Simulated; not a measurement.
# F2O2KAm, PBE: a self-consistent calculation at fixed positions

Program: an electronic-structure code (development build), plane waves with its own PAW datasets. The cell matches entry 4124620 of the Crystallography Open Database, at 1.003 times its volume per atom.

## Input

Lengths are in Å, energies in eV and positions fractional. Keys for the starting density, mixing and convergence are left out.

```yaml
crystal:
  lattice:
    - [1.313612, -4.013057, 0.0]
    - [0.0, 2.221522, -3.590969]
    - [5.473114, 4.013057, 0.0]
  atoms:
    - { symbol: F, position: [0.356, 0.644, 0.068] }
    - { symbol: F, position: [0.644, 0.356, 0.932] }
    - { symbol: O, position: [0.102, 0.898, 0.306] }
    - { symbol: O, position: [0.898, 0.102, 0.694] }
    - { symbol: K, position: [0.5, 0.5, 0.5] }
    - { symbol: Am, position: [0.0, 0.0, 0.0] }
kpoints:
  mp_grid: { grid: [5, 5, 3], shift: [0.0, 0.0, 0.5] }
magnetization:
  spin_polarized: false
scf:
  occupations: { method: fermi_dirac }
  lower_state_search: "off"
hamiltonian:
  pseudopotentials: { kind: paw }
  xc: pbe
basis:
  ecutwfc: 420
```

## Result

- Free energy: -19908.0508 eV per cell, -3318.0085 eV per atom (its zero depends on the PAW datasets)
- Energy extrapolated to zero smearing: -19907.8359 eV per cell
- Valence electrons: 52
- k-points at the start of the run: 24
- Spin: not polarised

Electrons near each atom are the smooth valence density's integral over a sphere (radii in Å: F 0.96, O 0.95, K 1.40, Am 1.40). The spheres may overlap, only waves up to 11 Å⁻¹ are summed, and the values aren't ionic charges.

| Atom | Electrons |
|---|---|
| F 1 | 6.71 |
| F 2 | 6.71 |
| O 3 | 5.62 |
| O 4 | 5.62 |
| K 5 | 7.87 |
| Am 6 | 14.77 |

Long-wave Fourier components of the smooth valence density, as the integral over the cell of the density times exp(-iG·r), in electrons:

| h k l | d, Å | Re | Im |
|---|---|---|---|
| 0 0 1 | 6.334 | 14.6 | 0.00 |
| 1 0 0 | 3.591 | 4.86 | 0.00 |
| 1 -1 -1 | 3.591 | 4.86 | 0.00 |
| 0 1 0 | 3.591 | 4.86 | 0.00 |
| 1 -1 0 | 3.413 | 15.4 | 0.00 |
| 1 0 -1 | 3.413 | 15.4 | 0.00 |
| 0 1 1 | 3.413 | 15.4 | 0.00 |
| 0 0 2 | 3.167 | 14.6 | 0.00 |
| 1 -1 -2 | 2.898 | -3.80 | 0.00 |
| 0 1 -1 | 2.898 | -3.80 | 0.00 |
| 1 0 1 | 2.898 | -3.80 | 0.00 |
| 1 -1 1 | 2.635 | -3.37 | 0.00 |
| 0 1 2 | 2.635 | -3.37 | 0.00 |
| 1 0 -2 | 2.635 | -3.37 | 0.00 |

This state isn't known to be the ground state.
